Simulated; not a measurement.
# Er4Ge8Pt4, a composed functional: a self-consistent calculation at fixed positions

Program: an electronic-structure code (development build), plane waves with its own PAW datasets. The cell is a known structure type with other elements put in, at an estimated volume. It was generated, and needn't be a real material.

## Input

Lengths are in Å, energies in eV and positions fractional. Keys for the starting density, mixing and convergence are left out.

```yaml
crystal:
  lattice:
    - [0.0, 0.0, 8.71565]
    - [4.289828, 0.0, 0.0]
    - [2.144914, 8.184672, -4.357825]
  atoms:
    - { symbol: Er, position: [0.711, 0.789, 0.422] }
    - { symbol: Er, position: [0.289, 0.211, 0.578] }
    - { symbol: Ge, position: [0.577, 0.423, 0.154] }
    - { symbol: Ge, position: [0.423, 0.577, 0.846] }
    - { symbol: Er, position: [0.29, 0.0, 0.0] }
    - { symbol: Er, position: [0.71, 0.0, 0.0] }
    - { symbol: Ge, position: [0.651, 0.201, 0.598] }
    - { symbol: Ge, position: [0.053, 0.799, 0.402] }
    - { symbol: Ge, position: [0.349, 0.799, 0.402] }
    - { symbol: Ge, position: [0.947, 0.201, 0.598] }
    - { symbol: Pt, position: [0.378, 0.36, 0.28] }
    - { symbol: Pt, position: [0.098, 0.64, 0.72] }
    - { symbol: Pt, position: [0.622, 0.64, 0.72] }
    - { symbol: Pt, position: [0.902, 0.36, 0.28] }
    - { symbol: Ge, position: [0.078, 0.422, 0.156] }
    - { symbol: Ge, position: [0.922, 0.578, 0.844] }
kpoints:
  mp_grid: { grid: [3, 4, 3], shift: [0.0, 0.5, 0.5] }
magnetization:
  spin_polarized: false
scf:
  occupations: { method: fermi_dirac, width: 0.0158 }
  lower_state_search: "off"
hamiltonian:
  pseudopotentials: { kind: paw }
  xc:
    exchange: { pbe: { weight: 1.0, kappa: 1.255, mu: 0.217 } }
    correlation: pbe
basis:
  ecutwfc: 420
```

## Result

- Free energy: -132872.5959 eV per cell, -8304.5372 eV per atom (its zero depends on the PAW datasets)
- Energy extrapolated to zero smearing: -132872.5298 eV per cell
- Valence electrons: 272
- k-points at the start of the run: 12
- Spin: not polarised

Electrons near each atom are the smooth valence density's integral over a sphere (radii in Å: Er 1.40, Ge 1.40, Pt 1.40). The spheres may overlap, only waves up to 11 Å⁻¹ are summed, and the values aren't ionic charges.

| Atom | Electrons |
|---|---|
| Er 1 | 20.08 |
| Er 2 | 20.08 |
| Ge 3 | 13.25 |
| Ge 4 | 13.25 |
| Er 5 | 19.98 |
| Er 6 | 19.98 |
| Ge 7 | 13.20 |
| Ge 8 | 13.20 |
| Ge 9 | 13.20 |
| Ge 10 | 13.20 |
| Pt 11 | 17.27 |
| Pt 12 | 17.27 |
| Pt 13 | 17.27 |
| Pt 14 | 17.27 |
| Ge 15 | 13.33 |
| Ge 16 | 13.33 |

Long-wave Fourier components of the smooth valence density, as its integral over the cell times exp(-iG·r), in electrons:

| h k l | d, Å | Re | Im |
|---|---|---|---|
| 0 0 1 | 8.185 | -21.1 | 0.00 |
| 1 0 0 | 7.693 | -7.50 | 0.00 |
| 1 0 -1 | 7.693 | -7.50 | 0.00 |
| 1 0 1 | 4.625 | -11.4 | 0.00 |
| 1 0 -2 | 4.625 | -11.4 | 0.00 |
| 2 0 -1 | 4.358 | -18.2 | 0.00 |
| 0 1 0 | 4.150 | -18.3 | 0.00 |
| 0 1 1 | 4.150 | -18.3 | 0.00 |
| 0 0 2 | 4.092 | 1.32 | 0.00 |
| 1 1 0 | 3.849 | -19.6 | 0.00 |
| 1 -1 -1 | 3.849 | -19.6 | 0.00 |
| 2 0 0 | 3.847 | -14.3 | 0.00 |
| 2 0 -2 | 3.847 | -14.3 | 0.00 |
| 1 1 1 | 3.483 | 0.65 | 0.00 |

This state isn't known to be the ground state.
